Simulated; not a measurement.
# BiI3, r2SCAN: a self-consistent calculation at fixed positions

Program: an electronic-structure code (development build), plane waves with its own PAW datasets. The system is an isolated atom, molecule or cluster in a periodic box.

## Input

Lengths are in Å, energies in eV and positions fractional. Keys for the starting density, mixing and convergence are left out.

```yaml
crystal:
  lattice:
    - [13.83936, 0.0, 0.0]
    - [0.0, 14.417042, 0.0]
    - [0.0, 0.0, 13.661802]
  atoms:
    - { symbol: Bi, position: [0.484133397, 0.546229662, 0.50959455] }
    - { symbol: I, position: [0.628406251, 0.63710334, 0.623576782] }
    - { symbol: I, position: [0.454297426, 0.356704209, 0.524507055] }
    - { symbol: I, position: [0.371593749, 0.643295791, 0.376423218] }
kpoints:
  mp_grid: { grid: [1, 1, 1], shift: [0.0, 0.0, 0.0] }
magnetization:
  spin_polarized: false
scf:
  occupations: { method: cold, width: 0.1037 }
  lower_state_search: "off"
hamiltonian:
  pseudopotentials: { kind: paw }
  xc: r2scan
basis:
  ecutwfc: 500
```

## Result

- Free energy: -34995.1792 eV per cell, -8748.7948 eV per atom (its zero depends on the PAW datasets)
- Energy extrapolated to zero smearing: -34995.1792 eV per cell
- Valence electrons: 66
- k-points at the start of the run: 1
- Spin: not polarised

Electrons near each atom are the smooth valence density's integral over a sphere (radii in Å: Bi 1.40, I 1.40). The spheres may overlap, only waves up to 11 Å⁻¹ are summed, and the values aren't ionic charges.

| Atom | Electrons |
|---|---|
| Bi 1 | 12.69 |
| I 2 | 15.07 |
| I 3 | 15.09 |
| I 4 | 15.09 |

Long-wave Fourier components of the smooth valence density, as its integral over the cell times exp(-iG·r), in electrons:

| h k l | d, Å | Re | Im |
|---|---|---|---|
| 0 1 0 | 14.417 | -45.1 | 16.7 |
| 1 0 0 | 13.839 | -53.0 | -6.08 |
| 0 0 1 | 13.662 | -54.2 | 3.42 |
| 1 1 0 | 9.984 | 34.0 | -5.23 |
| 1 -1 0 | 9.984 | 39.8 | 12.8 |
| 0 1 1 | 9.917 | 39.6 | -11.9 |
| 0 1 -1 | 9.917 | 35.7 | -6.52 |
| 1 0 1 | 9.723 | 29.1 | 2.64 |
| 1 0 -1 | 9.723 | 60.3 | 9.05 |
| 1 1 1 | 8.061 | -20.9 | -9.96 |
| 1 1 -1 | 8.061 | -36.7 | 10.6 |
| 1 -1 1 | 8.061 | -23.1 | 7.35 |
| 1 -1 -1 | 8.061 | -46.0 | -23.0 |
| 0 2 0 | 7.208 | 1.43 | -22.2 |

This state isn't known to be the ground state.
